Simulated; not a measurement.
# Ho4F12, PBE: a self-consistent calculation at fixed positions

Program: an electronic-structure code (development build), plane waves with its own PAW datasets. The cell matches entry 1530593 of the Crystallography Open Database, at 1.016 times its volume per atom.

## Input

Lengths are in Å, energies in eV and positions fractional. Keys for the starting density, mixing and convergence are left out.

```yaml
crystal:
  lattice:
    - [6.438836, 0.0, 0.0]
    - [0.0, 6.912398, 0.0]
    - [0.0, 0.0, 4.402821]
  atoms:
    - { symbol: Ho, position: [0.367, 0.25, 0.059] }
    - { symbol: Ho, position: [0.133, 0.75, 0.559] }
    - { symbol: Ho, position: [0.867, 0.25, 0.441] }
    - { symbol: Ho, position: [0.633, 0.75, 0.941] }
    - { symbol: F, position: [0.525, 0.25, 0.584] }
    - { symbol: F, position: [0.975, 0.75, 0.084] }
    - { symbol: F, position: [0.025, 0.25, 0.916] }
    - { symbol: F, position: [0.475, 0.75, 0.416] }
    - { symbol: F, position: [0.166, 0.066, 0.377] }
    - { symbol: F, position: [0.334, 0.934, 0.877] }
    - { symbol: F, position: [0.666, 0.434, 0.123] }
    - { symbol: F, position: [0.834, 0.566, 0.623] }
    - { symbol: F, position: [0.834, 0.934, 0.623] }
    - { symbol: F, position: [0.666, 0.066, 0.123] }
    - { symbol: F, position: [0.334, 0.566, 0.877] }
    - { symbol: F, position: [0.166, 0.434, 0.377] }
kpoints:
  mp_grid: { grid: [3, 3, 4], shift: [0.0, 0.5, 0.5] }
magnetization:
  spin_polarized: false
scf:
  occupations: { method: fermi_dirac }
  lower_state_search: "off"
hamiltonian:
  pseudopotentials: { kind: paw }
  xc: pbe
basis:
  ecutwfc: 420
```

## Result

- Free energy: -54993.6583 eV per cell, -3437.1036 eV per atom (its zero depends on the PAW datasets)
- Energy extrapolated to zero smearing: -54992.1396 eV per cell
- Valence electrons: 168
- k-points at the start of the run: 8
- Spin: not polarised

Electrons near each atom are the smooth valence density's integral over a sphere (radii in Å: Ho 1.40, F 0.96). The spheres may overlap, only waves up to 11 Å⁻¹ are summed, and the values aren't ionic charges.

| Atom | Electrons |
|---|---|
| Ho 1 | 18.80 |
| Ho 2 | 18.80 |
| Ho 3 | 18.80 |
| Ho 4 | 18.80 |
| F 5 | 6.72 |
| F 6 | 6.72 |
| F 7 | 6.72 |
| F 8 | 6.72 |
| F 9 | 6.74 |
| F 10 | 6.74 |
| F 11 | 6.74 |
| F 12 | 6.74 |
| F 13 | 6.74 |
| F 14 | 6.74 |
| F 15 | 6.74 |
| F 16 | 6.74 |

Long-wave Fourier components of the smooth valence density, as its integral over the cell times exp(-iG·r), in electrons:

| h k l | d, Å | Re | Im |
|---|---|---|---|
| 0 1 1 | 3.713 | -23.5 | 0.00 |
| 0 1 -1 | 3.713 | 23.5 | 0.00 |
| 1 0 1 | 3.634 | -34.4 | 0.00 |
| 1 0 -1 | 3.634 | -34.4 | 0.00 |
| 0 2 0 | 3.456 | -50.2 | 0.00 |
| 2 0 0 | 3.219 | -6.32 | 0.00 |
| 1 1 1 | 3.217 | -30.6 | 0.00 |
| 1 1 -1 | 3.217 | -30.6 | 0.00 |
| 1 -1 1 | 3.217 | 30.6 | 0.00 |
| 1 -1 -1 | 3.217 | 30.6 | 0.00 |
| 2 1 0 | 2.918 | 30.5 | 0.00 |
| 2 -1 0 | 2.918 | -30.5 | 0.00 |
| 2 0 1 | 2.599 | -4.00 | 0.00 |
| 2 0 -1 | 2.599 | 4.00 | 0.00 |

This state isn't known to be the ground state.
